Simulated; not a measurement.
# V4Cl4O4, PBE +U: a self-consistent calculation at fixed positions

Program: an electronic-structure code (development build), plane waves with its own PAW datasets. The cell is strained, with displaced atoms. It was generated, and needn't be a real material.

## Input

Lengths are in Å, energies in eV and positions fractional. Keys for the starting density, mixing and convergence are left out.

```yaml
crystal:
  lattice:
    - [3.774554, -0.076123, -0.030269]
    - [-0.132913, 6.758838, -0.107269]
    - [-0.063341, -0.12856, 7.606315]
  atoms:
    - { symbol: V, position: [0.990846, 0.262157, 0.118872] }
    - { symbol: V, position: [0.98944, 0.754986, 0.116576] }
    - { symbol: V, position: [0.508157, 0.994716, 0.892997] }
    - { symbol: V, position: [0.477273, 0.498375, 0.885446] }
    - { symbol: Cl, position: [0.005859, 0.999754, 0.329926] }
    - { symbol: Cl, position: [0.986063, 0.520892, 0.31859] }
    - { symbol: Cl, position: [0.519918, 0.251006, 0.677792] }
    - { symbol: Cl, position: [0.491598, 0.75134, 0.675219] }
    - { symbol: O, position: [0.005518, 0.00423, 0.957136] }
    - { symbol: O, position: [0.995052, 0.497787, 0.95397] }
    - { symbol: O, position: [0.503408, 0.248176, 0.050311] }
    - { symbol: O, position: [0.493966, 0.749887, 0.054285] }
kpoints:
  mp_grid: { grid: [5, 3, 3], shift: [0.0, 0.0, 0.5] }
magnetization:
  spin_polarized: true
scf:
  occupations: { method: fermi_dirac }
hamiltonian:
  pseudopotentials: { kind: paw }
  xc: pbe
  hubbard:
    projectors: all-electron-ortho-atomic
    sites: [{ species: V, l: d, u_eff: 4.67 }]
basis:
  ecutwfc: 420
```

## Result

- Free energy: -18237.5674 eV per cell, -1519.7973 eV per atom (its zero depends on the PAW datasets)
- Energy extrapolated to zero smearing: -18237.5674 eV per cell
- Valence electrons: 104
- k-points at the start of the run: 23
- Spin: collinear
- Total spin moment of the cell: about 8.0 μB

Electrons near each atom are the smooth valence density's integral over a sphere (radii in Å: V 1.40, Cl 1.28, O 0.95). The spheres may overlap, only waves up to 11 Å⁻¹ are summed, and the values aren't ionic charges. The spin moments are the program's own, from other spheres that don't overlap.

| Atom | Electrons | Spin moment, μB |
|---|---|---|
| V 1 | 12.59 | 1.50 |
| V 2 | 12.73 | 1.50 |
| V 3 | 12.61 | 1.52 |
| V 4 | 12.57 | 1.50 |
| Cl 5 | 6.32 | -0.02 |
| Cl 6 | 6.38 | -0.01 |
| Cl 7 | 6.32 | -0.02 |
| Cl 8 | 6.32 | -0.01 |
| O 9 | 5.82 | -0.01 |
| O 10 | 5.82 | -0.02 |
| O 11 | 5.81 | -0.02 |
| O 12 | 5.82 | -0.01 |

Long-wave Fourier components of the smooth valence density, as its integral over the cell times exp(-iG·r), in electrons:

| h k l | d, Å | Re | Im |
|---|---|---|---|
| 0 0 1 | 7.603 | 46.3 | -1.28 |
| 0 1 0 | 6.752 | -0.37 | 0.88 |
| 0 1 -1 | 5.134 | -1.01 | -0.26 |
| 0 1 1 | 4.967 | 0.34 | -0.38 |
| 0 0 2 | 3.801 | 10.7 | -1.06 |
| 1 0 0 | 3.772 | 0.11 | 0.78 |
| 1 0 -1 | 3.402 | -1.55 | 32.1 |
| 0 2 0 | 3.376 | -0.04 | 1.52 |
| 0 1 -2 | 3.361 | 1.60 | -0.72 |
| 1 0 1 | 3.356 | 0.85 | -31.9 |
| 1 -1 0 | 3.351 | -1.33 | 0.72 |
| 0 1 2 | 3.266 | 1.14 | 0.16 |
| 1 1 0 | 3.238 | 0.35 | 0.98 |
| 0 2 -1 | 3.124 | 0.92 | -12.1 |

This state isn't known to be the ground state.
